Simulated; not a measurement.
# As6Al4Na6, r2SCAN: a self-consistent calculation at fixed positions

Program: an electronic-structure code (development build), plane waves with its own PAW datasets. The cell is a known structure type with other elements put in, at an estimated volume. It was generated, and needn't be a real material.

## Input

Lengths are in Å, energies in eV and positions fractional. Keys for the starting density, mixing and convergence are left out.

```yaml
crystal:
  lattice:
    - [9.547479, 0.0, 0.0]
    - [0.0, 5.450634, 0.0]
    - [-2.40048, 0.0, 6.420384]
  atoms:
    - { symbol: As, position: [0.5312, 0.25, 0.1887] }
    - { symbol: As, position: [0.4688, 0.75, 0.8113] }
    - { symbol: As, position: [0.1811, 0.25, 0.7465] }
    - { symbol: As, position: [0.8189, 0.75, 0.2535] }
    - { symbol: As, position: [0.7448, 0.25, 0.842] }
    - { symbol: As, position: [0.2552, 0.75, 0.158] }
    - { symbol: Al, position: [0.6574, 0.9998, 0.0263] }
    - { symbol: Al, position: [0.3426, 0.4998, 0.9737] }
    - { symbol: Al, position: [0.3426, 0.0002, 0.9737] }
    - { symbol: Al, position: [0.6574, 0.5002, 0.0263] }
    - { symbol: Na, position: [0.4216, 0.25, 0.5548] }
    - { symbol: Na, position: [0.5784, 0.75, 0.4452] }
    - { symbol: Na, position: [0.852, 0.25, 0.4787] }
    - { symbol: Na, position: [0.148, 0.75, 0.5213] }
    - { symbol: Na, position: [0.0727, 0.25, 0.1338] }
    - { symbol: Na, position: [0.9273, 0.75, 0.8662] }
kpoints:
  mp_grid: { grid: [2, 4, 3], shift: [0.5, 0.5, 0.5] }
magnetization:
  spin_polarized: false
scf:
  occupations: { method: fermi_dirac }
  lower_state_search: "off"
hamiltonian:
  pseudopotentials: { kind: paw }
  xc: r2scan
basis:
  ecutwfc: 500
```

## Result

- Free energy: -40287.4982 eV per cell, -2517.9686 eV per atom (its zero depends on the PAW datasets)
- Energy extrapolated to zero smearing: -40287.4982 eV per cell
- Valence electrons: 156
- k-points at the start of the run: 6
- Spin: not polarised

Electrons near each atom are the smooth valence density's integral over a sphere (radii in Å: As 1.40, Al 1.40, Na 1.40). The spheres may overlap, only waves up to 11 Å⁻¹ are summed, and the values aren't ionic charges.

| Atom | Electrons |
|---|---|
| As 1 | 14.69 |
| As 2 | 14.69 |
| As 3 | 14.46 |
| As 4 | 14.46 |
| As 5 | 14.49 |
| As 6 | 14.49 |
| Al 7 | 2.90 |
| Al 8 | 2.90 |
| Al 9 | 2.90 |
| Al 10 | 2.90 |
| Na 11 | 8.24 |
| Na 12 | 8.24 |
| Na 13 | 8.25 |
| Na 14 | 8.25 |
| Na 15 | 8.19 |
| Na 16 | 8.19 |

Long-wave Fourier components of the smooth valence density, as its integral over the cell times exp(-iG·r), in electrons:

| h k l | d, Å | Re | Im |
|---|---|---|---|
| 1 0 0 | 8.943 | -12.0 | 0.00 |
| 0 0 1 | 6.420 | 12.2 | 0.00 |
| 1 0 -1 | 6.380 | -8.66 | 0.00 |
| 1 1 0 | 4.654 | 5.63 | 0.00 |
| 1 -1 0 | 4.654 | -5.63 | 0.00 |
| 1 0 1 | 4.519 | 6.05 | 0.00 |
| 2 0 -1 | 4.478 | -3.80 | 0.00 |
| 2 0 0 | 4.471 | -7.11 | 0.00 |
| 0 1 1 | 4.155 | 14.5 | 0.00 |
| 0 1 -1 | 4.155 | -14.5 | 0.00 |
| 1 1 -1 | 4.144 | -10.1 | 0.00 |
| 1 -1 -1 | 4.144 | 10.1 | 0.00 |
| 1 1 1 | 3.479 | 19.6 | 0.00 |
| 1 -1 1 | 3.479 | -19.6 | 0.00 |

This state isn't known to be the ground state.
